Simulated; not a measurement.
# Ni2Y2Au2, PBE with spin-orbit coupling: a self-consistent calculation at fixed positions

Program: an electronic-structure code (development build), plane waves with its own PAW datasets. The cell is a known structure type with other elements put in, at an estimated volume. It was generated, and needn't be a real material.

## Input

Lengths are in Å, energies in eV and positions fractional. Keys for the starting density, mixing and convergence are left out.

```yaml
crystal:
  lattice:
    - [2.179115, 3.774337, 0.0]
    - [-2.179115, 3.774337, 0.0]
    - [0.0, 0.0, 6.931612]
  atoms:
    - { symbol: Ni, position: [0.6667, 0.6666, 0.47249], spin: 2, spin_axis: [0.0, 0.0, 1.0] }
    - { symbol: Ni, position: [0.3334, 0.3333, 0.97249], spin: 2, spin_axis: [0.0, 0.0, 1.0] }
    - { symbol: "Y", position: [0.0, 0.0, 0.2498] }
    - { symbol: "Y", position: [0.0, 0.0, 0.7498] }
    - { symbol: Au, position: [0.6667, 0.6666, 0.07] }
    - { symbol: Au, position: [0.3334, 0.3333, 0.57] }
kpoints:
  mp_grid: { grid: [5, 5, 3], shift: [0.0, 0.0, 0.0] }
magnetization:
  noncollinear: true
  spin_orbit: true
scf:
  occupations: { method: fermi_dirac }
hamiltonian:
  pseudopotentials: { kind: paw_fr }
  xc: pbe
basis:
  ecutwfc: 420
```

## Result

- Free energy: -45755.4585 eV per cell, -7625.9097 eV per atom (its zero depends on the PAW datasets)
- Energy extrapolated to zero smearing: -45755.3991 eV per cell
- Valence electrons: 96
- k-points at the start of the run: 40
- Spin: spinor wavefunctions, with every site's spin moment under 0.01 μB

Electrons near each atom are the smooth valence density's integral over a sphere (radii in Å: Ni 1.38, Y 1.40, Au 1.40). The spheres may overlap, only waves up to 11 Å⁻¹ are summed, and the values aren't ionic charges.

| Atom | Electrons |
|---|---|
| Ni 1 | 17.63 |
| Ni 2 | 17.63 |
| Y 3 | 8.93 |
| Y 4 | 8.93 |
| Au 5 | 18.04 |
| Au 6 | 18.04 |

Long-wave Fourier components of the smooth valence density, as its integral over the cell times exp(-iG·r), in electrons:

| h k l | d, Å | Re | Im |
|---|---|---|---|
| 0 1 0 | 3.774 | -15.7 | -0.01 |
| 1 0 0 | 3.774 | -15.7 | 0.01 |
| 1 1 0 | 3.774 | -15.7 | 0.00 |
| 0 0 2 | 3.466 | 31.8 | -10.4 |
| 0 1 1 | 3.315 | 13.6 | -4.46 |
| 0 1 -1 | 3.315 | -13.6 | -4.47 |
| 1 0 1 | 3.315 | 13.6 | -4.47 |
| 1 0 -1 | 3.315 | -13.6 | -4.46 |
| 1 1 1 | 3.315 | -13.6 | 4.47 |
| 1 1 -1 | 3.315 | 13.6 | 4.47 |
| 0 1 2 | 2.553 | -26.5 | 3.35 |
| 0 1 -2 | 2.553 | -26.5 | -3.36 |
| 1 0 2 | 2.553 | -26.5 | 3.36 |
| 1 0 -2 | 2.553 | -26.5 | -3.35 |

This state isn't known to be the ground state.
